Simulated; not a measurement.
# Li4Ca2Si2O8, a composed functional: a self-consistent calculation at fixed positions

Program: an electronic-structure code (development build), plane waves with its own PAW datasets. The cell is a known structure type with other elements put in, at an estimated volume. It was generated, and needn't be a real material.

## Input

Lengths are in Å, energies in eV and positions fractional. Keys for the starting density, mixing and convergence are left out.

```yaml
crystal:
  lattice:
    - [6.72112, 0.0, 0.0]
    - [0.0, 5.729458, 0.0]
    - [0.0, 0.0, 5.323381]
  atoms:
    - { symbol: Li, position: [0.24615, 0.33081, 0.00692] }
    - { symbol: Li, position: [0.25385, 0.66919, 0.50692] }
    - { symbol: Li, position: [0.75385, 0.33081, 0.00692] }
    - { symbol: Li, position: [0.74615, 0.66919, 0.50692] }
    - { symbol: Ca, position: [0.5, 0.82806, 0.99801] }
    - { symbol: Ca, position: [0.0, 0.17194, 0.49801] }
    - { symbol: Si, position: [0.0, 0.83175, 0.00943] }
    - { symbol: Si, position: [0.5, 0.16825, 0.50943] }
    - { symbol: O, position: [0.21837, 0.68523, 0.89528] }
    - { symbol: O, position: [0.28163, 0.31477, 0.39528] }
    - { symbol: O, position: [0.78163, 0.68523, 0.89528] }
    - { symbol: O, position: [0.71837, 0.31477, 0.39528] }
    - { symbol: O, position: [0.0, 0.12537, 0.92156] }
    - { symbol: O, position: [0.5, 0.87463, 0.42156] }
    - { symbol: O, position: [0.5, 0.17326, 0.84733] }
    - { symbol: O, position: [0.0, 0.82674, 0.34733] }
kpoints:
  mp_grid: { grid: [3, 3, 4], shift: [0.0, 0.0, 0.0] }
magnetization:
  spin_polarized: false
scf:
  occupations: { method: tetrahedron }
  lower_state_search: "off"
hamiltonian:
  pseudopotentials: { kind: paw }
  xc: { exchange: r2scan, correlation: pbesol }
basis:
  ecutwfc: 500
```

## Result

- Free energy: -10336.7970 eV per cell, -646.0498 eV per atom (its zero depends on the PAW datasets)
- Valence electrons: 88
- k-points at the start of the run: 12
- Spin: not polarised

Electrons near each atom are the smooth valence density's integral over a sphere (radii in Å: Li 1.40, Ca 1.40, Si 1.40, O 0.95). The spheres may overlap, only waves up to 11 Å⁻¹ are summed, and the values aren't ionic charges.

| Atom | Electrons |
|---|---|
| Li 1 | 3.02 |
| Li 2 | 3.02 |
| Li 3 | 3.02 |
| Li 4 | 3.02 |
| Ca 5 | 8.84 |
| Ca 6 | 8.84 |
| Si 7 | 5.01 |
| Si 8 | 5.01 |
| O 9 | 5.78 |
| O 10 | 5.78 |
| O 11 | 5.78 |
| O 12 | 5.78 |
| O 13 | 5.79 |
| O 14 | 5.79 |
| O 15 | 5.78 |
| O 16 | 5.78 |

Long-wave Fourier components of the smooth valence density, as the integral over the cell of the density times exp(-iG·r), in electrons:

| h k l | d, Å | Re | Im |
|---|---|---|---|
| 0 1 0 | 5.729 | 9.75 | 0.00 |
| 1 1 0 | 4.360 | 0.00 | -3.79 |
| 1 -1 0 | 4.360 | 0.00 | 3.79 |
| 1 0 1 | 4.173 | -3.80 | -1.53 |
| 1 0 -1 | 4.173 | -3.80 | 1.53 |
| 0 1 1 | 3.900 | -0.94 | 10.7 |
| 0 1 -1 | 3.900 | 0.94 | 10.7 |
| 1 1 1 | 3.373 | -2.55 | -1.60 |
| 1 1 -1 | 3.373 | -2.55 | 1.60 |
| 1 -1 1 | 3.373 | -2.55 | -1.60 |
| 1 -1 -1 | 3.373 | -2.55 | 1.60 |
| 2 0 0 | 3.361 | 8.13 | 0.00 |
| 2 1 0 | 2.899 | 26.7 | 0.00 |
| 2 -1 0 | 2.899 | 26.7 | 0.00 |

This state isn't known to be the ground state.
